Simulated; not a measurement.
# Zr2S2Ge2, r2SCAN: a self-consistent calculation at fixed positions

Program: an electronic-structure code (development build), plane waves with its own PAW datasets. The cell is strained, with displaced atoms. It was generated, and needn't be a real material.

## Input

Lengths are in Å, energies in eV and positions fractional. Keys for the starting density, mixing and convergence are left out.

```yaml
crystal:
  lattice:
    - [3.678309, 0.001071, 0.001059]
    - [0.001071, 3.67859, -0.000586]
    - [0.002342, -0.001296, 8.132574]
  atoms:
    - { symbol: Zr, position: [0.059157, 0.463982, 0.284267] }
    - { symbol: Zr, position: [0.472541, 0.991891, 0.72789] }
    - { symbol: S, position: [0.077171, 0.435814, 0.630267] }
    - { symbol: S, position: [0.467912, 0.991583, 0.374627] }
    - { symbol: Ge, position: [0.072712, 0.086129, 0.034512] }
    - { symbol: Ge, position: [0.461803, 0.561796, 0.025516] }
kpoints:
  mp_grid: { grid: [5, 5, 3], shift: [0.0, 0.0, 0.0] }
magnetization:
  spin_polarized: false
scf:
  occupations: { method: fermi_dirac, width: 0.0136 }
  lower_state_search: "off"
hamiltonian:
  pseudopotentials: { kind: paw }
  xc: r2scan
basis:
  ecutwfc: 500
```

## Result

- Free energy: -18812.7247 eV per cell, -3135.4541 eV per atom (its zero depends on the PAW datasets)
- Energy extrapolated to zero smearing: -18812.7243 eV per cell
- Valence electrons: 64
- k-points at the start of the run: 38
- Spin: not polarised

Electrons near each atom are the smooth valence density's integral over a sphere (radii in Å: Zr 1.40, S 1.32, Ge 1.40). The spheres may overlap, only waves up to 11 Å⁻¹ are summed, and the values aren't ionic charges.

| Atom | Electrons |
|---|---|
| Zr 1 | 10.23 |
| Zr 2 | 9.98 |
| S 3 | 5.57 |
| S 4 | 5.55 |
| Ge 5 | 13.38 |
| Ge 6 | 13.33 |

Long-wave Fourier components of the smooth valence density, as its integral over the cell times exp(-iG·r), in electrons:

| h k l | d, Å | Re | Im |
|---|---|---|---|
| 0 0 1 | 8.133 | 14.7 | -4.71 |
| 0 0 2 | 4.066 | 5.89 | -7.11 |
| 0 1 0 | 3.679 | -0.35 | -4.00 |
| 1 0 0 | 3.678 | -1.45 | -13.7 |
| 1 0 1 | 3.352 | -2.94 | -13.3 |
| 0 1 -1 | 3.352 | 0.70 | -8.45 |
| 0 1 1 | 3.351 | -1.91 | 7.82 |
| 1 0 -1 | 3.351 | 1.01 | 3.97 |
| 1 0 2 | 2.729 | -3.09 | -4.43 |
| 0 1 -2 | 2.728 | 0.28 | -0.24 |
| 0 1 2 | 2.728 | -2.55 | 0.09 |
| 1 0 -2 | 2.727 | 1.82 | -1.57 |
| 0 0 3 | 2.711 | 23.5 | -10.4 |
| 1 1 0 | 2.602 | 0.06 | -9.53 |

This state isn't known to be the ground state.
